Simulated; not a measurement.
# Al4Zn2Se8, r2SCAN: a self-consistent calculation at fixed positions

Program: an electronic-structure code (development build), plane waves with its own PAW datasets. The cell is a known structure type with other elements put in, at an estimated volume. It was generated, and needn't be a real material.

## Input

Lengths are in Å, energies in eV and positions fractional. Keys for the starting density, mixing and convergence are left out.

```yaml
crystal:
  lattice:
    - [0.0, 5.269412, 5.269412]
    - [5.269412, 0.0, 5.269412]
    - [5.269412, 5.269412, 0.0]
  atoms:
    - { symbol: Al, position: [0.0, 0.0, 0.0] }
    - { symbol: Al, position: [0.5, 0.0, 0.0] }
    - { symbol: Al, position: [0.0, 0.0, 0.5] }
    - { symbol: Al, position: [0.0, 0.5, 0.0] }
    - { symbol: Zn, position: [0.375, 0.375, 0.375] }
    - { symbol: Zn, position: [0.625, 0.625, 0.625] }
    - { symbol: Se, position: [0.235, 0.235, 0.235] }
    - { symbol: Se, position: [0.205, 0.765, 0.765] }
    - { symbol: Se, position: [0.235, 0.235, 0.795] }
    - { symbol: Se, position: [0.765, 0.205, 0.765] }
    - { symbol: Se, position: [0.795, 0.235, 0.235] }
    - { symbol: Se, position: [0.765, 0.765, 0.765] }
    - { symbol: Se, position: [0.235, 0.795, 0.235] }
    - { symbol: Se, position: [0.765, 0.765, 0.205] }
kpoints:
  mp_grid: { grid: [3, 3, 3], shift: [0.0, 0.0, 0.0] }
magnetization:
  spin_polarized: false
scf:
  occupations: { method: fermi_dirac }
  lower_state_search: "off"
hamiltonian:
  pseudopotentials: { kind: paw }
  xc: r2scan
basis:
  ecutwfc: 500
```

## Result

- Free energy: -52650.3327 eV per cell, -3760.7380 eV per atom (its zero depends on the PAW datasets)
- Energy extrapolated to zero smearing: -52650.3326 eV per cell
- Valence electrons: 164
- k-points at the start of the run: 4
- Spin: not polarised

Electrons near each atom are the smooth valence density's integral over a sphere (radii in Å: Al 1.40, Zn 1.40, Se 1.40). The spheres may overlap, only waves up to 11 Å⁻¹ are summed, and the values aren't ionic charges.

| Atom | Electrons |
|---|---|
| Al 1 | 2.32 |
| Al 2 | 2.32 |
| Al 3 | 2.32 |
| Al 4 | 2.32 |
| Zn 5 | 11.08 |
| Zn 6 | 11.08 |
| Se 7 | 15.30 |
| Se 8 | 15.30 |
| Se 9 | 15.30 |
| Se 10 | 15.30 |
| Se 11 | 15.30 |
| Se 12 | 15.30 |
| Se 13 | 15.30 |
| Se 14 | 15.30 |

Long-wave Fourier components of the smooth valence density, as the integral over the cell of the density times exp(-iG·r), in electrons:

| h k l | d, Å | Re | Im |
|---|---|---|---|
| 0 0 1 | 6.085 | 4.86 | 0.00 |
| 0 1 0 | 6.085 | 4.86 | 0.00 |
| 1 0 0 | 6.085 | 4.86 | 0.00 |
| 1 1 1 | 6.085 | -4.86 | 0.00 |
| 0 1 -1 | 3.726 | 22.0 | 0.00 |
| 1 0 -1 | 3.726 | 22.0 | 0.00 |
| 1 1 2 | 3.726 | -22.0 | 0.00 |
| 1 2 1 | 3.726 | -22.0 | 0.00 |
| 1 -1 0 | 3.726 | 22.0 | 0.00 |
| 2 1 1 | 3.726 | -22.0 | 0.00 |
| 1 1 -1 | 3.178 | -8.92 | 0.00 |
| 1 2 0 | 3.178 | 8.92 | 0.00 |
| 2 1 0 | 3.178 | 8.92 | 0.00 |
| 2 2 1 | 3.178 | 8.92 | 0.00 |

This state isn't known to be the ground state.
